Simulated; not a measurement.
# HoO, PBE: a self-consistent calculation at fixed positions

Program: an electronic-structure code (development build), plane waves with its own PAW datasets. The cell is a known structure type with other elements put in, then strained and with its atoms displaced. It was generated, and needn't be a real material.

## Input

Lengths are in Å, energies in eV and positions fractional. Keys for the starting density, mixing and convergence are left out.

```yaml
crystal:
  lattice:
    - [-0.071587, 2.567319, 2.507908]
    - [2.562825, -0.042765, 2.479086]
    - [2.536206, 2.511878, -0.016146]
  atoms:
    - { symbol: Ho, position: [0.948682, 0.98634, 0.049499] }
    - { symbol: O, position: [0.527889, 0.520551, 0.471326] }
kpoints:
  mp_grid: { grid: [6, 6, 6], shift: [0.5, 0.0, 0.5] }
magnetization:
  spin_polarized: false
scf:
  occupations: { method: fermi_dirac }
  lower_state_search: "off"
hamiltonian:
  pseudopotentials: { kind: paw }
  xc: pbe
basis:
  ecutwfc: 420
```

## Result

- Free energy: -11887.5115 eV per cell, -5943.7558 eV per atom (its zero depends on the PAW datasets)
- Energy extrapolated to zero smearing: -11887.1871 eV per cell
- Valence electrons: 27
- k-points at the start of the run: 108
- Spin: not polarised

Electrons near each atom are the smooth valence density's integral over a sphere (radii in Å: Ho 1.40, O 0.95). The spheres may overlap, only waves up to 11 Å⁻¹ are summed, and the values aren't ionic charges.

| Atom | Electrons |
|---|---|
| Ho 1 | 19.04 |
| O 2 | 5.61 |

Long-wave Fourier components of the smooth valence density, as its integral over the cell times exp(-iG·r), in electrons:

| h k l | d, Å | Re | Im |
|---|---|---|---|
| 1 0 0 | 3.002 | 8.51 | 5.12 |
| 0 1 0 | 2.957 | 9.02 | 1.73 |
| 0 0 1 | 2.918 | 8.40 | -4.90 |
| 1 1 1 | 2.893 | 8.88 | 1.84 |
| 0 1 1 | 2.584 | 16.0 | -2.52 |
| 1 0 1 | 2.560 | 16.2 | 0.16 |
| 1 1 0 | 2.501 | 14.7 | 3.52 |
| 1 -1 0 | 1.854 | 11.0 | 1.88 |
| 1 0 -1 | 1.813 | 9.10 | 3.99 |
| 2 1 1 | 1.793 | 9.85 | 2.56 |
| 0 1 -1 | 1.785 | 9.85 | 2.35 |
| 1 1 2 | 1.785 | 10.4 | -1.58 |
| 1 2 1 | 1.782 | 10.3 | 0.83 |
| 1 -1 -1 | 1.577 | 3.80 | 3.89 |

This state isn't known to be the ground state.
